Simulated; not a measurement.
# Y2O12Ba4Nb2, r2SCAN: a self-consistent calculation at fixed positions

Program: an electronic-structure code (development build), plane waves with its own PAW datasets. The cell is strained, with displaced atoms. It was generated, and needn't be a real material.

## Input

Lengths are in Å, energies in eV and positions fractional. Keys for the starting density, mixing and convergence are left out.

```yaml
crystal:
  lattice:
    - [-4.221105, 0.004687, 4.178888]
    - [4.236341, 0.011738, 4.194124]
    - [0.007051, 8.438511, 0.016425]
  atoms:
    - { symbol: "Y", position: [0.000494, 0.993258, 0.001698] }
    - { symbol: "Y", position: [0.506792, 0.497429, 0.510872] }
    - { symbol: O, position: [0.225075, 0.778521, 0.4998] }
    - { symbol: O, position: [0.740459, 0.267925, 0.994264] }
    - { symbol: O, position: [0.000396, 0.015054, 0.267508] }
    - { symbol: O, position: [0.494166, 0.494588, 0.763156] }
    - { symbol: O, position: [0.264841, 0.731156, 0.999935] }
    - { symbol: O, position: [0.762371, 0.234473, 0.499386] }
    - { symbol: O, position: [0.004678, 0.991293, 0.730134] }
    - { symbol: O, position: [0.496035, 0.513169, 0.231684] }
    - { symbol: O, position: [0.268319, 0.262487, 0.997754] }
    - { symbol: O, position: [0.769847, 0.777867, 0.490906] }
    - { symbol: O, position: [0.227589, 0.232985, 0.502643] }
    - { symbol: O, position: [0.736308, 0.749648, 0.997757] }
    - { symbol: Ba, position: [0.996933, 0.493915, 0.254985] }
    - { symbol: Ba, position: [0.49975, 0.995296, 0.74449] }
    - { symbol: Ba, position: [0.009137, 0.512919, 0.75174] }
    - { symbol: Ba, position: [0.497643, 0.004473, 0.246051] }
    - { symbol: Nb, position: [0.999842, 0.003974, 0.504773], spin: 1.0 }
    - { symbol: Nb, position: [0.492279, 0.494182, 0.999623], spin: 1.0 }
kpoints:
  mp_grid: { grid: [3, 3, 2], shift: [0.0, 0.5, 0.0] }
magnetization:
  spin_polarized: true
scf:
  occupations: { method: gaussian, width: 0.042 }
hamiltonian:
  pseudopotentials: { kind: paw }
  xc: r2scan
basis:
  ecutwfc: 500
```

## Result

- Free energy: -47563.5317 eV per cell, -2378.1766 eV per atom (its zero depends on the PAW datasets)
- Energy extrapolated to zero smearing: -47563.5317 eV per cell
- Valence electrons: 160
- k-points at the start of the run: 10
- Spin: collinear, with every site's spin moment under 0.01 μB

Electrons near each atom are the smooth valence density's integral over a sphere (radii in Å: Y 1.40, O 0.95, Ba 1.40, Nb 1.40). The spheres may overlap, only waves up to 11 Å⁻¹ are summed, and the values aren't ionic charges.

| Atom | Electrons |
|---|---|
| Y 1 | 9.17 |
| Y 2 | 9.10 |
| O 3 | 5.78 |
| O 4 | 5.74 |
| O 5 | 5.76 |
| O 6 | 5.79 |
| O 7 | 5.78 |
| O 8 | 5.78 |
| O 9 | 5.80 |
| O 10 | 5.75 |
| O 11 | 5.79 |
| O 12 | 5.79 |
| O 13 | 5.80 |
| O 14 | 5.75 |
| Ba 15 | 7.35 |
| Ba 16 | 7.35 |
| Ba 17 | 7.36 |
| Ba 18 | 7.35 |
| Nb 19 | 12.51 |
| Nb 20 | 12.08 |

Long-wave Fourier components of the smooth valence density, as the integral over the cell of the density times exp(-iG·r), in electrons:

| h k l | d, Å | Re | Im |
|---|---|---|---|
| 0 0 1 | 8.438 | -0.44 | 1.01 |
| 0 1 0 | 5.961 | 1.49 | -0.13 |
| 1 0 0 | 5.939 | 0.90 | -0.93 |
| 0 1 1 | 4.878 | -11.3 | 0.11 |
| 1 0 1 | 4.861 | -9.82 | -1.28 |
| 0 1 -1 | 4.860 | -9.90 | 1.04 |
| 1 0 -1 | 4.853 | -11.4 | -0.35 |
| 1 -1 0 | 4.229 | 31.7 | 0.19 |
| 0 0 2 | 4.219 | 31.7 | -1.12 |
| 1 1 0 | 4.186 | 31.7 | 1.33 |
| 1 -1 -1 | 3.783 | -1.56 | 0.41 |
| 1 -1 1 | 3.778 | 1.18 | 1.28 |
| 1 1 1 | 3.756 | -2.26 | 2.44 |
| 1 1 -1 | 3.744 | 1.54 | 0.62 |

This state isn't known to be the ground state.
